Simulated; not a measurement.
# CuHg2Ti, r2SCAN: a self-consistent calculation at fixed positions

Program: an electronic-structure code (development build), plane waves with its own PAW datasets. The cell is strained, with displaced atoms. It was generated, and needn't be a real material.

## Input

Lengths are in Å, energies in eV and positions fractional. Keys for the starting density, mixing and convergence are left out.

```yaml
crystal:
  lattice:
    - [0.078516, 3.073597, 2.891856]
    - [3.12288, 0.048296, 2.922076]
    - [3.177491, 3.158428, -0.006315]
  atoms:
    - { symbol: Cu, position: [0.466577, 0.496291, 0.530838] }
    - { symbol: Hg, position: [0.740184, 0.766135, 0.705644] }
    - { symbol: Hg, position: [0.997784, 0.022917, 0.986834] }
    - { symbol: Ti, position: [0.27462, 0.255736, 0.24493] }
kpoints:
  mp_grid: { grid: [5, 5, 5], shift: [0.0, 0.0, 0.5] }
magnetization:
  spin_polarized: true
scf:
  occupations: { method: fermi_dirac }
hamiltonian:
  pseudopotentials: { kind: paw }
  xc: r2scan
basis:
  ecutwfc: 500
```

## Result

- Free energy: -36788.6959 eV per cell, -9197.1740 eV per atom (its zero depends on the PAW datasets)
- Energy extrapolated to zero smearing: -36788.6657 eV per cell
- Valence electrons: 71
- k-points at the start of the run: 63
- Spin: collinear, with every site's spin moment under 0.01 μB

Electrons near each atom are the smooth valence density's integral over a sphere (radii in Å: Cu 1.40, Hg 1.40, Ti 1.40). The spheres may overlap, only waves up to 11 Å⁻¹ are summed, and the values aren't ionic charges.

| Atom | Electrons |
|---|---|
| Cu 1 | 19.03 |
| Hg 2 | 19.23 |
| Hg 3 | 19.29 |
| Ti 4 | 11.23 |

Long-wave Fourier components of the smooth valence density, as its integral over the cell times exp(-iG·r), in electrons:

| h k l | d, Å | Re | Im |
|---|---|---|---|
| 0 0 1 | 3.555 | -4.89 | 9.51 |
| 1 1 1 | 3.545 | 3.15 | -6.85 |
| 0 1 0 | 3.478 | -0.59 | 3.37 |
| 1 0 0 | 3.430 | -3.41 | 2.80 |
| 0 1 1 | 3.109 | 7.27 | -5.55 |
| 1 0 1 | 3.090 | 8.05 | -1.84 |
| 1 1 0 | 2.910 | 6.97 | 3.62 |
| 1 1 2 | 2.240 | 34.7 | 2.23 |
| 1 -1 0 | 2.146 | 34.0 | 4.36 |
| 1 2 1 | 2.133 | 33.8 | -0.71 |
| 0 1 -1 | 2.131 | 33.0 | -2.84 |
| 1 0 -1 | 2.116 | 32.6 | 1.34 |
| 2 1 1 | 2.105 | 32.6 | 3.55 |
| 1 2 2 | 1.886 | -7.35 | 2.63 |

This state isn't known to be the ground state.
